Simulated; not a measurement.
# Y2S3SeRb2, PBE: a self-consistent calculation at fixed positions

Program: an electronic-structure code (development build), plane waves with its own PAW datasets. The cell is a crystal's, with a point defect. It was generated, and needn't be a real material.

## Input

Lengths are in Å, energies in eV and positions fractional. Keys for the starting density, mixing and convergence are left out.

```yaml
crystal:
  lattice:
    - [6.294024, 3.593262, 0.146787]
    - [-2.027741, 3.471556, 0.000356]
    - [2.236656, 1.278578, 7.885039]
  atoms:
    - { symbol: "Y", position: [0.00135, 0.515685, 0.494496] }
    - { symbol: "Y", position: [0.496671, 0.026914, 0.495086] }
    - { symbol: S, position: [0.262625, 0.497632, 0.683885] }
    - { symbol: S, position: [0.773967, 0.003187, 0.692448] }
    - { symbol: Se, position: [0.227779, 0.005597, 0.304753] }
    - { symbol: S, position: [0.735304, 0.477948, 0.305877] }
    - { symbol: Rb, position: [0.99489, 0.990799, 0.991707] }
    - { symbol: Rb, position: [0.494492, 0.490914, 0.999841] }
kpoints:
  mp_grid: { grid: [3, 5, 3], shift: [0.0, 0.0, 0.0] }
magnetization:
  spin_polarized: false
scf:
  occupations: { method: fermi_dirac }
  lower_state_search: "off"
hamiltonian:
  pseudopotentials: { kind: paw }
  xc: pbe
basis:
  ecutwfc: 420
```

## Result

- Free energy: -22421.7728 eV per cell, -2802.7216 eV per atom (its zero depends on the PAW datasets)
- Energy extrapolated to zero smearing: -22421.7728 eV per cell
- Valence electrons: 74
- k-points at the start of the run: 23
- Spin: not polarised

Electrons near each atom are the smooth valence density's integral over a sphere (radii in Å: Y 1.40, S 1.32, Se 1.40, Rb 1.40). The spheres may overlap, only waves up to 11 Å⁻¹ are summed, and the values aren't ionic charges.

| Atom | Electrons |
|---|---|
| Y 1 | 8.83 |
| Y 2 | 8.78 |
| S 3 | 5.37 |
| S 4 | 5.35 |
| Se 5 | 15.20 |
| S 6 | 5.37 |
| Rb 7 | 7.48 |
| Rb 8 | 7.48 |

Long-wave Fourier components of the smooth valence density, as its integral over the cell times exp(-iG·r), in electrons:

| h k l | d, Å | Re | Im |
|---|---|---|---|
| 0 0 1 | 7.831 | -14.7 | -9.45 |
| 1 0 0 | 6.843 | 1.97 | -9.74 |
| 1 0 1 | 6.280 | -9.57 | 2.86 |
| 1 0 -1 | 4.474 | 7.92 | 4.23 |
| 0 1 0 | 4.020 | 8.85 | -1.63 |
| 1 0 2 | 4.017 | 3.84 | 7.67 |
| 0 0 2 | 3.916 | 5.94 | 6.61 |
| 2 0 1 | 3.601 | 0.23 | 9.12 |
| 0 1 1 | 3.577 | -3.45 | -7.02 |
| 0 1 -1 | 3.576 | -1.89 | 8.65 |
| 1 -1 0 | 3.481 | 0.68 | -10.4 |
| 1 1 0 | 3.452 | 0.75 | -6.06 |
| 2 0 0 | 3.422 | 0.55 | -1.58 |
| 1 -1 1 | 3.399 | 0.35 | 3.58 |

This state isn't known to be the ground state.
